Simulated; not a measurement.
# Se4In2Zn, a composed functional: a self-consistent calculation at fixed positions

Program: an electronic-structure code (development build), plane waves with its own PAW datasets. The cell matches entry 1537376 of the Crystallography Open Database, at 0.977 times its volume per atom.

## Input

Lengths are in Å, energies in eV and positions fractional. Keys for the starting density, mixing and convergence are left out.

```yaml
crystal:
  lattice:
    - [0.0, 5.665869, 0.0]
    - [5.665869, 0.0, 0.0]
    - [2.832934, 2.832934, -5.664877]
  atoms:
    - { symbol: Se, position: [0.35, 0.39, 0.74] }
    - { symbol: Se, position: [0.61, 0.09, 0.26] }
    - { symbol: Se, position: [0.91, 0.87, 0.74] }
    - { symbol: Se, position: [0.13, 0.65, 0.26] }
    - { symbol: In, position: [0.75, 0.25, 0.5] }
    - { symbol: Zn, position: [0.0, 0.0, 0.0] }
    - { symbol: In, position: [0.5, 0.5, 0.0] }
kpoints:
  mp_grid: { grid: [2, 2, 2], shift: [0, 0, 0] }
magnetization:
  spin_polarized: false
scf:
  occupations: { method: fermi_dirac }
hamiltonian:
  pseudopotentials: { kind: paw }
  xc:
    exchange: hjs_pbesol
    correlation: pbesol
    exx: { coeff: 0.216, omega: 0.228 }
basis:
  ecutwfc: 420
```

## Result

The hybrid ran on the mesh above. Its free energy and density were then corrected to a 4×4×3 mesh, by adding the change that a PBEsol run showed between the two meshes.

- Free energy: -36131.9330 eV per cell, -5161.7047 eV per atom (its zero depends on the PAW datasets)
- Valence electrons: 102
- k-points at the start of the run: 4
- Spin: not polarised

Electrons near each atom are the smooth valence density's integral over a sphere (radii in Å: Se 1.40, In 1.40, Zn 1.40). The spheres may overlap, only waves up to 11 Å⁻¹ are summed, and the values aren't ionic charges.

| Atom | Electrons |
|---|---|
| Se 1 | 15.11 |
| Se 2 | 15.11 |
| Se 3 | 15.11 |
| Se 4 | 15.11 |
| In 5 | 11.54 |
| Zn 6 | 11.40 |
| In 7 | 11.54 |

Long-wave Fourier components of the smooth valence density, as its integral over the cell times exp(-iG·r), in electrons:

| h k l | d, Å | Re | Im |
|---|---|---|---|
| 0 0 1 | 5.665 | 7.02 | 0.00 |
| 0 1 0 | 5.067 | 2.35 | -5.24 |
| 0 1 1 | 5.067 | 2.35 | 5.24 |
| 1 0 0 | 5.067 | 2.35 | 5.24 |
| 1 0 1 | 5.067 | 2.35 | -5.24 |
| 1 -1 0 | 4.006 | 8.87 | 0.00 |
| 1 1 1 | 4.006 | 8.87 | 0.00 |
| 1 -1 1 | 3.271 | 25.0 | 45.1 |
| 1 -1 -1 | 3.271 | 25.0 | -45.1 |
| 1 1 0 | 3.271 | 25.0 | 45.1 |
| 1 1 2 | 3.271 | 25.0 | -45.1 |
| 0 1 2 | 3.143 | -1.31 | -11.2 |
| 0 1 -1 | 3.143 | -1.31 | 11.2 |
| 1 0 2 | 3.143 | -1.31 | 11.2 |

This state isn't known to be the ground state.
